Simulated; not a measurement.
# Zr2Si2, LDA with spin-orbit coupling: a self-consistent calculation at fixed positions

Program: an electronic-structure code (development build), plane waves with its own PAW datasets. The cell matches entry 1530135 of the Crystallography Open Database, at 0.997 times its volume per atom.

## Input

Lengths are in Å, energies in eV and positions fractional. Keys for the starting density, mixing and convergence are left out.

```yaml
crystal:
  lattice:
    - [1.8799381, 4.95306751, 0.0]
    - [1.8799381, -4.95306751, 0.0]
    - [0.0, 0.0, -3.74389373]
  atoms:
    - { symbol: Zr, position: [0.6456, 0.3544, 0.75] }
    - { symbol: Zr, position: [0.3544, 0.6456, 0.25] }
    - { symbol: Si, position: [0.9224, 0.0776, 0.75] }
    - { symbol: Si, position: [0.0776, 0.9224, 0.25] }
kpoints:
  mp_grid: { grid: [5, 5, 5], shift: [0.0, 0.0, 0.5] }
magnetization:
  noncollinear: true
  spin_orbit: true
scf:
  occupations: { method: fermi_dirac }
hamiltonian:
  pseudopotentials: { kind: paw_fr }
  xc: lda
basis:
  ecutwfc: 420
```

## Result

- Free energy: -9377.9326 eV per cell, -2344.4831 eV per atom (its zero depends on the PAW datasets)
- Energy extrapolated to zero smearing: -9377.9088 eV per cell
- Valence electrons: 32
- k-points at the start of the run: 27
- Spin: spinor wavefunctions, with every site's spin moment under 0.01 μB

Electrons near each atom are the smooth valence density's integral over a sphere (radii in Å: Zr 1.40, Si 1.40). The spheres may overlap, only waves up to 11 Å⁻¹ are summed, and the values aren't ionic charges.

| Atom | Electrons |
|---|---|
| Zr 1 | 10.17 |
| Zr 2 | 10.17 |
| Si 3 | 3.75 |
| Si 4 | 3.75 |

Long-wave Fourier components of the smooth valence density, as its integral over the cell times exp(-iG·r), in electrons:

| h k l | d, Å | Re | Im |
|---|---|---|---|
| 1 -1 0 | 4.953 | -1.81 | 0.00 |
| 0 1 0 | 3.515 | -5.76 | 0.00 |
| 1 0 0 | 3.515 | -5.76 | 0.00 |
| 1 -1 1 | 2.987 | 9.56 | 0.00 |
| 1 -1 -1 | 2.987 | -9.56 | 0.00 |
| 0 1 1 | 2.563 | 8.16 | 0.00 |
| 0 1 -1 | 2.563 | -8.16 | 0.00 |
| 1 0 1 | 2.563 | -8.16 | 0.00 |
| 1 0 -1 | 2.563 | 8.16 | 0.00 |
| 1 -2 0 | 2.481 | 8.46 | 0.00 |
| 2 -1 0 | 2.481 | 8.46 | 0.00 |
| 2 -2 0 | 2.477 | -8.32 | 0.00 |
| 1 -2 1 | 2.068 | -2.80 | 0.00 |
| 1 -2 -1 | 2.068 | 2.80 | 0.00 |

This state isn't known to be the ground state.
